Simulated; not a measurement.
# F30Ca5Pb5, a composed functional: a self-consistent calculation at fixed positions

Program: an electronic-structure code (development build), plane waves with its own PAW datasets. The cell is a slab in vacuum. It was generated, and needn't be a real material.

## Input

Lengths are in Å, energies in eV and positions fractional. Keys for the starting density, mixing and convergence are left out.

```yaml
crystal:
  lattice:
    - [5.935915, 0.0, 0.0]
    - [2.63343, -5.40601, 0.0]
    - [0.0, 0.0, 40.7893133]
  atoms:
    - { symbol: F, position: [0.003707, 0.528318, 0.29672848] }
    - { symbol: F, position: [0.312081, 0.82128, 0.42245582] }
    - { symbol: F, position: [0.577097, 0.122133, 0.54803009] }
    - { symbol: F, position: [0.853998, 0.441764, 0.67221704] }
    - { symbol: F, position: [0.158199, 0.71425, 0.78719267] }
    - { symbol: F, position: [0.337227, 0.381799, 0.23886553] }
    - { symbol: F, position: [0.652068, 0.666198, 0.36361165] }
    - { symbol: F, position: [0.911654, 0.97566, 0.48497442] }
    - { symbol: F, position: [0.232806, 0.272027, 0.60173021] }
    - { symbol: F, position: [0.49673, 0.631915, 0.73181502] }
    - { symbol: F, position: [0.369, 0.81184, 0.23519462] }
    - { symbol: F, position: [0.612993, 0.191714, 0.36225796] }
    - { symbol: F, position: [0.913697, 0.498806, 0.48604322] }
    - { symbol: F, position: [0.198511, 0.757866, 0.60921358] }
    - { symbol: F, position: [0.556236, 0.064835, 0.73002071] }
    - { symbol: F, position: [0.989381, 0.999893, 0.30354828] }
    - { symbol: F, position: [0.286311, 0.316379, 0.42648859] }
    - { symbol: F, position: [0.591662, 0.633643, 0.54426717] }
    - { symbol: F, position: [0.858807, 0.944577, 0.67262049] }
    - { symbol: F, position: [0.132418, 0.211533, 0.78905953] }
    - { symbol: F, position: [0.48818, 0.011954, 0.30544699] }
    - { symbol: F, position: [0.808615, 0.299253, 0.42571884] }
    - { symbol: F, position: [0.044497, 0.621976, 0.54441846] }
    - { symbol: F, position: [0.345957, 0.909212, 0.67241611] }
    - { symbol: F, position: [0.667079, 0.218948, 0.79161208] }
    - { symbol: F, position: [0.860497, 0.387442, 0.24282752] }
    - { symbol: F, position: [0.161527, 0.65343, 0.35992217] }
    - { symbol: F, position: [0.427497, 0.977281, 0.48295981] }
    - { symbol: F, position: [0.703448, 0.295327, 0.60781918] }
    - { symbol: F, position: [0.013308, 0.548947, 0.73193358] }
    - { symbol: Ca, position: [0.546056, 0.512642, 0.20838792] }
    - { symbol: Ca, position: [0.849164, 0.829092, 0.3299241] }
    - { symbol: Ca, position: [0.144005, 0.118698, 0.45090731] }
    - { symbol: Ca, position: [0.400693, 0.454364, 0.57884479] }
    - { symbol: Ca, position: [0.704436, 0.761768, 0.70147101] }
    - { symbol: Pb, position: [0.178326, 0.186563, 0.27471014] }
    - { symbol: Pb, position: [0.509247, 0.459197, 0.39527839] }
    - { symbol: Pb, position: [0.784508, 0.782112, 0.51766307] }
    - { symbol: Pb, position: [0.034009, 0.072076, 0.63720587] }
    - { symbol: Pb, position: [0.369224, 0.404079, 0.76550081] }
kpoints:
  mp_grid: { grid: [4, 4, 1], shift: [0.5, 0.0, 0.0] }
magnetization:
  spin_polarized: false
scf:
  occupations: { method: fermi_dirac }
  lower_state_search: "off"
hamiltonian:
  pseudopotentials: { kind: paw }
  xc: { exchange: r2scan, correlation: pbe }
efield:
  axis: 3
  dipole_correction: true
basis:
  ecutwfc: 500
```

## Result

- Free energy: -93010.3576 eV per cell, -2325.2589 eV per atom (its zero depends on the PAW datasets)
- Energy extrapolated to zero smearing: -93010.1306 eV per cell
- Valence electrons: 330
- k-points at the start of the run: 8
- Spin: not polarised

Electrons near each atom are the smooth valence density's integral over a sphere (radii in Å: F 0.96, Ca 1.40, Pb 1.40). The spheres may overlap, only waves up to 11 Å⁻¹ are summed, and the values aren't ionic charges.

| Atom | Electrons |
|---|---|
| F 1 | 6.78 |
| F 2 | 6.73 |
| F 3 | 6.72 |
| F 4 | 6.67 |
| F 5 | 6.68 |
| F 6 | 6.73 |
| F 7 | 6.71 |
| F 8 | 6.72 |
| F 9 | 6.71 |
| F 10 | 6.69 |
| F 11 | 6.74 |
| F 12 | 6.76 |
| F 13 | 6.76 |
| F 14 | 6.76 |
| F 15 | 6.71 |
| F 16 | 6.78 |
| F 17 | 6.74 |
| F 18 | 6.76 |
| F 19 | 6.74 |
| F 20 | 6.48 |
| F 21 | 6.74 |
| F 22 | 6.77 |
| F 23 | 6.90 |
| F 24 | 6.68 |
| F 25 | 6.69 |
| F 26 | 6.74 |
| F 27 | 6.72 |
| F 28 | 6.74 |
| F 29 | 6.74 |
| F 30 | 6.66 |
| Ca 31 | 8.72 |
| Ca 32 | 8.97 |
| Ca 33 | 9.05 |
| Ca 34 | 8.88 |
| Ca 35 | 8.98 |
| Pb 36 | 11.89 |
| Pb 37 | 11.86 |
| Pb 38 | 12.44 |
| Pb 39 | 11.71 |
| Pb 40 | 11.96 |

Long-wave Fourier components of the smooth valence density, as its integral over the cell times exp(-iG·r), in electrons:

| h k l | d, Å | Re | Im |
|---|---|---|---|
| 0 0 1 | 40.789 | -160 | 6.84 |
| 0 0 2 | 20.395 | -56.2 | 6.56 |
| 0 0 3 | 13.596 | 26.7 | -5.92 |
| 0 0 4 | 10.197 | 45.0 | -9.75 |
| 0 0 5 | 8.158 | 6.61 | 2.13 |
| 0 0 6 | 6.798 | -27.9 | 9.40 |
| 0 0 7 | 5.827 | -17.5 | 5.24 |
| 0 1 0 | 5.406 | -13.7 | -6.63 |
| 0 1 1 | 5.359 | -8.37 | -1.40 |
| 0 1 -1 | 5.359 | -1.04 | -9.92 |
| 1 0 0 | 5.336 | -7.08 | -7.26 |
| 1 0 1 | 5.291 | -7.50 | -5.50 |
| 1 0 -1 | 5.291 | 1.16 | -10.6 |
| 0 1 2 | 5.226 | 19.0 | 8.33 |

This state isn't known to be the ground state.
